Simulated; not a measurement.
# Li4Mg2Se7S, PBE: a self-consistent calculation at fixed positions

Program: an electronic-structure code (development build), plane waves with its own PAW datasets. The cell is a crystal's, with a point defect. It was generated, and needn't be a real material.

## Input

Lengths are in Å, energies in eV and positions fractional. Keys for the starting density, mixing and convergence are left out.

```yaml
crystal:
  lattice:
    - [-0.029598, 5.776234, 5.550647]
    - [5.510226, 0.063609, 5.45744]
    - [5.459747, 5.632548, 0.114089]
  atoms:
    - { symbol: Li, position: [0.623389, 0.626682, 0.624389] }
    - { symbol: Li, position: [0.132432, 0.621063, 0.62128] }
    - { symbol: Li, position: [0.622312, 0.630291, 0.126408] }
    - { symbol: Li, position: [0.637595, 0.122024, 0.623943] }
    - { symbol: Mg, position: [0.001542, 0.001553, 0.995473] }
    - { symbol: Mg, position: [0.251712, 0.24433, 0.251503] }
    - { symbol: Se, position: [0.380717, 0.376266, 0.370825] }
    - { symbol: Se, position: [0.378254, 0.873979, 0.874156] }
    - { symbol: Se, position: [0.374837, 0.373596, 0.870758] }
    - { symbol: Se, position: [0.871624, 0.375675, 0.877835] }
    - { symbol: S, position: [0.861901, 0.383168, 0.37704] }
    - { symbol: Se, position: [0.87907, 0.86975, 0.866284] }
    - { symbol: Se, position: [0.381337, 0.864754, 0.380399] }
    - { symbol: Se, position: [0.875722, 0.870607, 0.381638] }
kpoints:
  mp_grid: { grid: [3, 3, 3], shift: [0.5, 0.0, 0.5] }
magnetization:
  spin_polarized: true
scf:
  occupations: { method: fermi_dirac }
hamiltonian:
  pseudopotentials: { kind: paw }
  xc: pbe
total_charge: -2
basis:
  ecutwfc: 420
```

## Result

- Free energy: -43849.3448 eV per cell, -3132.0961 eV per atom (its zero depends on the PAW datasets)
- Energy extrapolated to zero smearing: -43849.0773 eV per cell
- Valence electrons: 152
- k-points at the start of the run: 14
- Spin: collinear, with every site's spin moment under 0.01 μB

Electrons near each atom are the smooth valence density's integral over a sphere (radii in Å: Li 1.40, Mg 1.40, Se 1.40, S 1.32). The spheres may overlap, only waves up to 11 Å⁻¹ are summed, and the values aren't ionic charges.

| Atom | Electrons |
|---|---|
| Li 1 | 2.64 |
| Li 2 | 2.65 |
| Li 3 | 2.65 |
| Li 4 | 2.63 |
| Mg 5 | 9.38 |
| Mg 6 | 9.30 |
| Se 7 | 14.92 |
| Se 8 | 14.91 |
| Se 9 | 14.95 |
| Se 10 | 14.94 |
| S 11 | 5.15 |
| Se 12 | 14.93 |
| Se 13 | 14.96 |
| Se 14 | 14.94 |

Long-wave Fourier components of the smooth valence density, as its integral over the cell times exp(-iG·r), in electrons:

| h k l | d, Å | Re | Im |
|---|---|---|---|
| 1 0 0 | 6.494 | -2.59 | -11.0 |
| 1 1 1 | 6.450 | 10.4 | -2.57 |
| 0 1 0 | 6.352 | 10.9 | 2.86 |
| 0 0 1 | 6.276 | 10.6 | 2.76 |
| 1 0 1 | 5.669 | 0.48 | 9.68 |
| 0 1 1 | 5.499 | -0.78 | -9.50 |
| 1 1 0 | 5.444 | 0.75 | 8.93 |
| 2 1 1 | 4.002 | 24.7 | -0.20 |
| 1 -1 0 | 3.976 | 24.7 | -0.63 |
| 1 1 2 | 3.919 | 6.96 | -2.07 |
| 1 2 1 | 3.877 | 6.85 | -0.56 |
| 1 0 -1 | 3.861 | 24.4 | -1.95 |
| 0 1 -1 | 3.856 | 6.85 | -2.84 |
| 2 0 1 | 3.445 | 3.11 | 14.6 |

This state isn't known to be the ground state.
